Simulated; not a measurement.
# CrO2Au, PBE +U: a self-consistent calculation at fixed positions

Program: an electronic-structure code (development build), plane waves with its own PAW datasets. The cell is a known structure type with other elements put in, then strained and with its atoms displaced. It was generated, and needn't be a real material.

## Input

Lengths are in Å, energies in eV and positions fractional. Keys for the starting density, mixing and convergence are left out.

```yaml
crystal:
  lattice:
    - [2.96358, -0.021483, -0.01933]
    - [-1.500395, 2.537794, 0.009521]
    - [-0.027551, -1.685042, 5.890782]
  atoms:
    - { symbol: Cr, position: [0.424862, 0.968641, 0.505152] }
    - { symbol: O, position: [0.10795, 0.189055, 0.32319] }
    - { symbol: O, position: [0.878891, 0.724529, 0.635215] }
    - { symbol: Au, position: [0.022667, 0.012901, 0.993912] }
kpoints:
  mp_grid: { grid: [7, 7, 3], shift: [0.5, 0.0, 0.5] }
magnetization:
  spin_polarized: true
scf:
  occupations: { method: fermi_dirac }
hamiltonian:
  pseudopotentials: { kind: paw }
  xc: pbe
  hubbard:
    projectors: all-electron-ortho-atomic
    sites: [{ species: Cr, l: d, u_eff: 4.67 }]
basis:
  ecutwfc: 420
```

## Result

- Free energy: -17657.9086 eV per cell, -4414.4771 eV per atom (its zero depends on the PAW datasets)
- Energy extrapolated to zero smearing: -17657.9085 eV per cell
- Valence electrons: 45
- k-points at the start of the run: 74
- Spin: collinear
- Total spin moment of the cell: about 3.0 μB

Electrons near each atom are the smooth valence density's integral over a sphere (radii in Å: Cr 1.40, O 0.95, Au 1.40). The spheres may overlap, only waves up to 11 Å⁻¹ are summed, and the values aren't ionic charges. The spin moments are the program's own, from other spheres that don't overlap.

| Atom | Electrons | Spin moment, μB |
|---|---|---|
| Cr 1 | 14.97 | 2.14 |
| O 2 | 5.84 | -0.02 |
| O 3 | 5.95 | -0.01 |
| Au 4 | 18.07 | 0.01 |

Eigenvalues of the Hubbard occupation matrices (spin up; spin down):

- Cr 1 3d: 0.34 0.34 0.98 0.98 0.99; 0.07 0.10 0.10 0.23 0.25

Long-wave Fourier components of the smooth valence density, as its integral over the cell times exp(-iG·r), in electrons:

| h k l | d, Å | Re | Im |
|---|---|---|---|
| 0 0 1 | 5.890 | -1.86 | 0.20 |
| 0 0 2 | 2.945 | 17.6 | -0.52 |
| 1 -1 0 | 2.550 | 7.56 | -4.22 |
| 1 0 0 | 2.510 | 8.14 | -4.85 |
| 0 1 -1 | 2.502 | 7.49 | -2.19 |
| 1 -1 1 | 2.462 | 18.4 | 1.62 |
| 1 0 -1 | 2.449 | 17.2 | 2.07 |
| 0 1 0 | 2.429 | 17.9 | 1.06 |
| 1 -1 -1 | 2.234 | 9.04 | 3.83 |
| 0 1 -2 | 2.194 | 8.53 | 0.54 |
| 1 0 1 | 2.191 | 8.20 | 1.17 |
| 1 0 -2 | 2.074 | -4.17 | -3.90 |
| 1 -1 2 | 2.069 | -5.01 | -1.49 |
| 0 1 1 | 2.055 | -4.50 | -3.64 |

This state isn't known to be the ground state.
